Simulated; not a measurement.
# Sr2Cu3Cl2O4, revPBE: a self-consistent calculation at fixed positions

Program: an electronic-structure code (development build), plane waves with its own PAW datasets. The cell is strained, with displaced atoms. It was generated, and needn't be a real material.

## Input

Lengths are in Å, energies in eV and positions fractional. Keys for the starting density, mixing and convergence are left out.

```yaml
crystal:
  lattice:
    - [0.113861, 5.724113, 0.006562]
    - [5.518367, 0.113861, -0.024858]
    - [2.844765, 2.911423, -6.392302]
  atoms:
    - { symbol: Sr, position: [0.356974, 0.372357, 0.263597] }
    - { symbol: Sr, position: [0.635039, 0.641588, 0.720641] }
    - { symbol: Cu, position: [0.49687, 0.004043, 0.008775] }
    - { symbol: Cu, position: [0.006926, 0.523624, 0.993244] }
    - { symbol: Cu, position: [0.989755, 0.003406, 0.002602] }
    - { symbol: Cl, position: [0.761087, 0.247608, 0.485874] }
    - { symbol: Cl, position: [0.252848, 0.750697, 0.493866] }
    - { symbol: O, position: [0.237942, 0.228824, 0.020259] }
    - { symbol: O, position: [0.253395, 0.744848, 0.008594] }
    - { symbol: O, position: [0.750434, 0.749691, 0.01063] }
    - { symbol: O, position: [0.740011, 0.274061, 0.996254] }
kpoints:
  mp_grid: { grid: [4, 4, 3], shift: [0.5, 0.0, 0.5] }
magnetization:
  spin_polarized: false
scf:
  occupations: { method: gaussian, width: 0.0113 }
  lower_state_search: "off"
hamiltonian:
  pseudopotentials: { kind: paw }
  xc: revpbe
basis:
  ecutwfc: 420
```

## Result

- Free energy: -31430.1161 eV per cell, -2857.2833 eV per atom (its zero depends on the PAW datasets)
- Energy extrapolated to zero smearing: -31430.1159 eV per cell
- Valence electrons: 115
- k-points at the start of the run: 24
- Spin: not polarised

Electrons near each atom are the smooth valence density's integral over a sphere (radii in Å: Sr 1.40, Cu 1.40, Cl 1.28, O 0.95). The spheres may overlap, only waves up to 11 Å⁻¹ are summed, and the values aren't ionic charges.

| Atom | Electrons |
|---|---|
| Sr 1 | 8.06 |
| Sr 2 | 7.99 |
| Cu 3 | 18.90 |
| Cu 4 | 18.86 |
| Cu 5 | 18.75 |
| Cl 6 | 6.23 |
| Cl 7 | 6.24 |
| O 8 | 5.64 |
| O 9 | 5.65 |
| O 10 | 5.66 |
| O 11 | 5.63 |

Long-wave Fourier components of the smooth valence density, as the integral over the cell of the density times exp(-iG·r), in electrons:

| h k l | d, Å | Re | Im |
|---|---|---|---|
| 0 0 1 | 6.383 | 61.5 | -2.71 |
| 1 0 0 | 5.225 | 7.92 | -0.25 |
| 1 0 1 | 5.215 | 6.44 | 0.67 |
| 0 1 1 | 5.079 | 7.03 | -0.23 |
| 0 1 0 | 5.046 | 7.47 | 2.19 |
| 1 1 1 | 4.053 | -13.4 | 3.31 |
| 1 -1 0 | 3.892 | -13.4 | -0.85 |
| 1 1 2 | 3.429 | -7.85 | 4.39 |
| 1 0 -1 | 3.418 | 24.4 | -1.33 |
| 1 1 0 | 3.414 | -7.98 | 2.02 |
| 1 0 2 | 3.410 | 22.4 | 3.61 |
| 0 1 2 | 3.384 | 24.3 | -1.33 |
| 0 1 -1 | 3.354 | 23.8 | 2.62 |
| 1 -1 -1 | 3.335 | -8.56 | -2.11 |

This state isn't known to be the ground state.
